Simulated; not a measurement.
# Tm2Sb2GaSe2Hf, revPBE: a self-consistent calculation at fixed positions

Program: an electronic-structure code (development build), plane waves with its own PAW datasets. The cell is a stack of two films. It was generated, and needn't be a real material.

## Input

Lengths are in Å, energies in eV and positions fractional. Keys for the starting density, mixing and convergence are left out.

```yaml
crystal:
  lattice:
    - [4.558723, -0.020915, -0.044595]
    - [2.261248, 3.926842, 0.031166]
    - [-0.104508, 0.144674, 10.515498]
  atoms:
    - { symbol: Tm, position: [0.31133, 0.521608, 0.206356] }
    - { symbol: Tm, position: [0.650188, 0.83439, 0.481389] }
    - { symbol: Sb, position: [0.639662, 0.858367, 0.066513] }
    - { symbol: Sb, position: [0.975933, 0.172184, 0.348857] }
    - { symbol: Ga, position: [0.186328, 0.25468, 0.939966] }
    - { symbol: Se, position: [0.191411, 0.236192, 0.619688] }
    - { symbol: Se, position: [0.877438, 0.911311, 0.829247] }
    - { symbol: Hf, position: [0.539278, 0.568238, 0.729954] }
kpoints:
  mp_grid: { grid: [5, 5, 2], shift: [0.5, 0.5, 0.0] }
magnetization:
  spin_polarized: false
scf:
  occupations: { method: fermi_dirac }
  lower_state_search: "off"
hamiltonian:
  pseudopotentials: { kind: paw }
  xc: revpbe
basis:
  ecutwfc: 420
```

## Result

- Free energy: -69287.5192 eV per cell, -8660.9399 eV per atom (its zero depends on the PAW datasets)
- Energy extrapolated to zero smearing: -69287.1509 eV per cell
- Valence electrons: 147
- k-points at the start of the run: 26
- Spin: not polarised

Electrons near each atom are the smooth valence density's integral over a sphere (radii in Å: Tm 1.40, Sb 1.40, Ga 1.40, Se 1.40, Hf 1.40). The spheres may overlap, only waves up to 11 Å⁻¹ are summed, and the values aren't ionic charges.

| Atom | Electrons |
|---|---|
| Tm 1 | 20.95 |
| Tm 2 | 21.08 |
| Sb 3 | 13.35 |
| Sb 4 | 13.37 |
| Ga 5 | 12.06 |
| Se 6 | 15.20 |
| Se 7 | 15.12 |
| Hf 8 | 23.81 |

Long-wave Fourier components of the smooth valence density, as its integral over the cell times exp(-iG·r), in electrons:

| h k l | d, Å | Re | Im |
|---|---|---|---|
| 0 0 1 | 10.511 | -6.64 | 12.2 |
| 0 0 2 | 5.255 | -13.4 | -3.20 |
| 1 0 0 | 3.960 | -15.5 | 0.29 |
| 0 1 0 | 3.936 | -3.66 | 8.94 |
| 1 1 0 | 3.929 | -15.5 | -4.61 |
| 1 0 -1 | 3.743 | 13.9 | -4.10 |
| 0 1 1 | 3.720 | -6.15 | 1.16 |
| 1 1 -1 | 3.685 | -8.75 | 18.8 |
| 1 1 1 | 3.677 | 19.8 | 17.8 |
| 1 0 1 | 3.668 | -7.00 | -13.6 |
| 0 1 -1 | 3.654 | -2.46 | -1.25 |
| 0 0 3 | 3.504 | -9.03 | -7.20 |
| 1 0 -2 | 3.210 | 21.4 | -9.35 |
| 0 1 2 | 3.192 | 38.0 | 22.4 |

This state isn't known to be the ground state.
